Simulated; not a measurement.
# Cu4Ce2, PBE: a self-consistent calculation at fixed positions

Program: an electronic-structure code (development build), plane waves with its own PAW datasets. The cell matches entry 2310301 of the Crystallography Open Database, at 1.036 times its volume per atom.

## Input

Lengths are in Å, energies in eV and positions fractional. Keys for the starting density, mixing and convergence are left out.

```yaml
crystal:
  lattice:
    - [-2.24149212, 3.56716014, 3.81509042]
    - [2.24149212, -3.56716014, 3.81509042]
    - [2.24149212, 3.56716014, -3.81509042]
  atoms:
    - { symbol: Cu, position: [0.2158, 0.1648, 0.051] }
    - { symbol: Cu, position: [0.6138, 0.1648, 0.449] }
    - { symbol: Cu, position: [0.7842, 0.8352, 0.949] }
    - { symbol: Cu, position: [0.3862, 0.8352, 0.551] }
    - { symbol: Ce, position: [0.7877, 0.5377, 0.25] }
    - { symbol: Ce, position: [0.2123, 0.4623, 0.75] }
kpoints:
  mp_grid: { grid: [4, 5, 5], shift: [0.5, 0.5, 0.5] }
magnetization:
  spin_polarized: true
scf:
  occupations: { method: fermi_dirac }
hamiltonian:
  pseudopotentials: { kind: paw }
  xc: pbe
basis:
  ecutwfc: 420
```

## Result

- Free energy: -39652.8182 eV per cell, -6608.8030 eV per atom (its zero depends on the PAW datasets)
- Energy extrapolated to zero smearing: -39652.5736 eV per cell
- Valence electrons: 100
- k-points at the start of the run: 50
- Spin: collinear
- Total spin moment of the cell: about 1.8 μB

Electrons near each atom are the smooth valence density's integral over a sphere (radii in Å: Cu 1.40, Ce 1.40). The spheres may overlap, only waves up to 11 Å⁻¹ are summed, and the values aren't ionic charges. The spin moments are the program's own, from other spheres that don't overlap.

| Atom | Electrons | Spin moment, μB |
|---|---|---|
| Cu 1 | 18.49 | 0.00 |
| Cu 2 | 18.49 | 0.00 |
| Cu 3 | 18.49 | 0.00 |
| Cu 4 | 18.49 | 0.00 |
| Ce 5 | 9.33 | 0.74 |
| Ce 6 | 9.33 | 0.74 |

Long-wave Fourier components of the smooth valence density, as its integral over the cell times exp(-iG·r), in electrons:

| h k l | d, Å | Re | Im |
|---|---|---|---|
| 0 1 -1 | 5.211 | 14.8 | 0.00 |
| 1 0 0 | 5.211 | -14.8 | 0.00 |
| 0 1 0 | 3.865 | 20.2 | 0.00 |
| 1 0 -1 | 3.865 | 20.2 | 0.00 |
| 1 1 -1 | 3.815 | -19.3 | 0.00 |
| 1 -1 1 | 3.567 | 38.4 | 0.00 |
| 0 2 -1 | 2.691 | 18.6 | 0.00 |
| 1 1 -2 | 2.691 | 18.6 | 0.00 |
| 2 0 -1 | 2.691 | -18.6 | 0.00 |
| 1 1 0 | 2.691 | -18.6 | 0.00 |
| 0 1 -2 | 2.621 | 29.1 | 0.00 |
| 1 0 1 | 2.621 | 29.1 | 0.00 |
| 1 -2 1 | 2.621 | 29.1 | 0.00 |
| 2 -1 0 | 2.621 | 29.1 | 0.00 |

This state isn't known to be the ground state. An open f shell has many self-consistent states, and a run often ends in a higher one.
